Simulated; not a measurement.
# Li2V4O8, a composed functional: a self-consistent calculation at fixed positions

Program: an electronic-structure code (development build), plane waves with its own PAW datasets. The cell is a known structure type with other elements put in, at an estimated volume. It was generated, and needn't be a real material.

## Input

Lengths are in Å, energies in eV and positions fractional. Keys for the starting density, mixing and convergence are left out.

```yaml
crystal:
  lattice:
    - [0.0, 4.1059899, 4.1059899]
    - [4.1059899, 0.0, 4.1059899]
    - [4.1059899, 4.1059899, 0.0]
  atoms:
    - { symbol: Li, position: [0.0, 0.0, 0.0] }
    - { symbol: Li, position: [0.25, 0.25, 0.25] }
    - { symbol: V, position: [0.625, 0.625, 0.625] }
    - { symbol: V, position: [0.125, 0.625, 0.625] }
    - { symbol: V, position: [0.625, 0.625, 0.125] }
    - { symbol: V, position: [0.625, 0.125, 0.625] }
    - { symbol: O, position: [0.3876, 0.3876, 0.3876] }
    - { symbol: O, position: [0.4128, 0.8624, 0.8624] }
    - { symbol: O, position: [0.3876, 0.3876, 0.8372] }
    - { symbol: O, position: [0.8624, 0.4128, 0.8624] }
    - { symbol: O, position: [0.8372, 0.3876, 0.3876] }
    - { symbol: O, position: [0.8624, 0.8624, 0.8624] }
    - { symbol: O, position: [0.3876, 0.8372, 0.3876] }
    - { symbol: O, position: [0.8624, 0.8624, 0.4128] }
kpoints:
  mp_grid: { grid: [4, 4, 4], shift: [0.0, 0.0, 0.0] }
magnetization:
  spin_polarized: false
scf:
  occupations: { method: cold, width: 0.0754 }
  lower_state_search: "off"
hamiltonian:
  pseudopotentials: { kind: paw }
  xc:
    exchange: { pbe: { weight: 1.0, kappa: 0.797, mu: 0.151 } }
    correlation: lda
basis:
  ecutwfc: 420
```

## Result

- Free energy: -16640.9848 eV per cell, -1188.6418 eV per atom (its zero depends on the PAW datasets)
- Energy extrapolated to zero smearing: -16640.9815 eV per cell
- Valence electrons: 106
- k-points at the start of the run: 8
- Spin: not polarised

Electrons near each atom are the smooth valence density's integral over a sphere (radii in Å: Li 1.40, V 1.40, O 0.95). The spheres may overlap, only waves up to 11 Å⁻¹ are summed, and the values aren't ionic charges.

| Atom | Electrons |
|---|---|
| Li 1 | 3.58 |
| Li 2 | 3.58 |
| V 3 | 13.32 |
| V 4 | 13.32 |
| V 5 | 13.32 |
| V 6 | 13.32 |
| O 7 | 5.79 |
| O 8 | 5.79 |
| O 9 | 5.79 |
| O 10 | 5.79 |
| O 11 | 5.79 |
| O 12 | 5.79 |
| O 13 | 5.79 |
| O 14 | 5.79 |

Long-wave Fourier components of the smooth valence density, as its integral over the cell times exp(-iG·r), in electrons:

| h k l | d, Å | Re | Im |
|---|---|---|---|
| 0 0 1 | 4.741 | -16.1 | 16.1 |
| 0 1 0 | 4.741 | -16.1 | 16.1 |
| 1 0 0 | 4.741 | -16.1 | 16.1 |
| 1 1 1 | 4.741 | -16.1 | -16.1 |
| 1 2 1 | 2.903 | 4.51 | 0.00 |
| 2 1 1 | 2.903 | 4.51 | 0.00 |
| 0 1 -1 | 2.903 | 4.51 | 0.00 |
| 1 0 -1 | 2.903 | 4.51 | 0.00 |
| 1 1 2 | 2.903 | 4.51 | 0.00 |
| 1 -1 0 | 2.903 | 4.51 | 0.00 |
| 0 1 2 | 2.476 | 10.9 | 10.9 |
| 0 2 1 | 2.476 | 10.9 | 10.9 |
| 1 0 2 | 2.476 | 10.9 | 10.9 |
| 1 1 -1 | 2.476 | 10.9 | -10.9 |

This state isn't known to be the ground state.
